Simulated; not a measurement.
# Pt3Tl3Ce3, PBE: a self-consistent calculation at fixed positions

Program: an electronic-structure code (development build), plane waves with its own PAW datasets. The cell is a known structure type with other elements put in, then strained and with its atoms displaced. It was generated, and needn't be a real material.

## Input

Lengths are in Å, energies in eV and positions fractional. Keys for the starting density, mixing and convergence are left out.

```yaml
crystal:
  lattice:
    - [7.714435, 0.020804, 0.203642]
    - [-3.8392, 6.628278, -0.15315]
    - [0.102938, -0.02996, 4.00762]
  atoms:
    - { symbol: Pt, position: [0.007898, 0.008411, 0.518907] }
    - { symbol: Tl, position: [0.248077, 0.996137, 0.010115] }
    - { symbol: Tl, position: [0.753547, 0.737661, 0.985619] }
    - { symbol: Tl, position: [0.00771, 0.227472, 0.981961] }
    - { symbol: Pt, position: [0.329202, 0.659427, 0.99481] }
    - { symbol: Pt, position: [0.678451, 0.334852, 0.00565] }
    - { symbol: Ce, position: [0.577118, 0.996207, 0.529101] }
    - { symbol: Ce, position: [0.414039, 0.397247, 0.497787] }
    - { symbol: Ce, position: [0.014069, 0.594391, 0.501802] }
kpoints:
  mp_grid: { grid: [3, 3, 5], shift: [0.5, 0.0, 0.5] }
magnetization:
  spin_polarized: false
scf:
  occupations: { method: fermi_dirac }
  lower_state_search: "off"
hamiltonian:
  pseudopotentials: { kind: paw }
  xc: pbe
basis:
  ecutwfc: 420
```

## Result

- Free energy: -91634.0152 eV per cell, -10181.5572 eV per atom (its zero depends on the PAW datasets)
- Energy extrapolated to zero smearing: -91633.7159 eV per cell
- Valence electrons: 129
- k-points at the start of the run: 23
- Spin: not polarised

Electrons near each atom are the smooth valence density's integral over a sphere (radii in Å: Pt 1.40, Tl 1.40, Ce 1.40). The spheres may overlap, only waves up to 11 Å⁻¹ are summed, and the values aren't ionic charges.

| Atom | Electrons |
|---|---|
| Pt 1 | 17.21 |
| Tl 2 | 11.54 |
| Tl 3 | 11.47 |
| Tl 4 | 11.58 |
| Pt 5 | 17.01 |
| Pt 6 | 17.01 |
| Ce 7 | 9.35 |
| Ce 8 | 9.36 |
| Ce 9 | 9.35 |

Long-wave Fourier components of the smooth valence density, as its integral over the cell times exp(-iG·r), in electrons:

| h k l | d, Å | Re | Im |
|---|---|---|---|
| 1 0 0 | 6.682 | 5.82 | -2.32 |
| 1 -1 0 | 6.648 | 5.28 | -1.55 |
| 0 1 0 | 6.638 | 5.11 | -0.99 |
| 0 0 1 | 4.003 | 20.1 | 4.03 |
| 2 -1 0 | 3.853 | 25.5 | 3.95 |
| 1 1 0 | 3.848 | 23.4 | -6.34 |
| 1 -2 0 | 3.828 | 22.0 | -1.79 |
| 1 -1 1 | 3.512 | -14.1 | 1.52 |
| 1 0 1 | 3.492 | -12.0 | 2.88 |
| 0 1 -1 | 3.452 | -12.4 | -1.30 |
| 0 1 1 | 3.405 | -13.4 | 2.84 |
| 1 0 -1 | 3.379 | -10.2 | -0.27 |
| 1 -1 -1 | 3.352 | -8.96 | -1.18 |
| 2 0 0 | 3.341 | 1.12 | -1.74 |

This state isn't known to be the ground state.
